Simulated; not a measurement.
# Fe2S2, PBE: a self-consistent calculation at fixed positions

Program: an electronic-structure code (development build), plane waves with its own PAW datasets. The cell is a known structure type with other elements put in, at an estimated volume. It was generated, and needn't be a real material.

## Input

Lengths are in Å, energies in eV and positions fractional. Keys for the starting density, mixing and convergence are left out.

```yaml
crystal:
  lattice:
    - [2.56297708, 2.56297708, 0.0]
    - [-2.56297708, 2.56297708, 0.0]
    - [0.0, 0.0, 5.12595416]
  symmetry: { detect: false, time_reversal: true }
  atoms:
    - { symbol: Fe, position: [0.0, 0.0, 0.0], spin: 4.0 }
    - { symbol: Fe, position: [0.5, 0.5, 0.5], spin: 4.0 }
    - { symbol: S, position: [0.0, 0.0, 0.5] }
    - { symbol: S, position: [0.5, 0.5, 0.0] }
kpoints:
  mp_grid: { grid: [5, 5, 4], shift: [0.5, 0.5, 0.5] }
magnetization:
  spin_polarized: true
scf:
  occupations: { method: fermi_dirac, width: 0.0264 }
hamiltonian:
  pseudopotentials: { kind: paw }
  xc: pbe
basis:
  ecutwfc: 420
```

## Result

- Free energy: -10765.1061 eV per cell, -2691.2765 eV per atom (its zero depends on the PAW datasets)
- Energy extrapolated to zero smearing: -10765.1004 eV per cell
- Valence electrons: 44
- k-points at the start of the run: 50
- Spin: collinear
- Total spin moment of the cell: about 7.6 μB

Electrons near each atom are the smooth valence density's integral over a sphere (radii in Å: Fe 1.40, S 1.32). The spheres may overlap, only waves up to 11 Å⁻¹ are summed, and the values aren't ionic charges. The spin moments are the program's own, from other spheres that don't overlap.

| Atom | Electrons | Spin moment, μB |
|---|---|---|
| Fe 1 | 15.09 | 3.40 |
| Fe 2 | 15.09 | 3.40 |
| S 3 | 5.40 | 0.23 |
| S 4 | 5.40 | 0.23 |

Long-wave Fourier components of the smooth valence density, as the integral over the cell of the density times exp(-iG·r), in electrons:

| h k l | d, Å | Re | Im |
|---|---|---|---|
| 0 1 1 | 2.959 | 17.3 | 0.00 |
| 0 1 -1 | 2.959 | 17.3 | 0.00 |
| 1 0 1 | 2.959 | 17.3 | 0.00 |
| 1 0 -1 | 2.959 | 17.3 | 0.00 |
| 0 0 2 | 2.563 | 24.3 | 0.00 |
| 1 1 0 | 2.563 | 24.3 | 0.00 |
| 1 -1 0 | 2.563 | 24.3 | 0.00 |
| 0 2 0 | 1.812 | 16.1 | 0.00 |
| 1 1 2 | 1.812 | 16.2 | 0.00 |
| 1 1 -2 | 1.812 | 16.2 | 0.00 |
| 1 -1 2 | 1.812 | 16.2 | 0.00 |
| 1 -1 -2 | 1.812 | 16.2 | 0.00 |
| 2 0 0 | 1.812 | 16.1 | 0.00 |
| 2 1 1 | 1.546 | 12.5 | 0.00 |

This state isn't known to be the ground state.
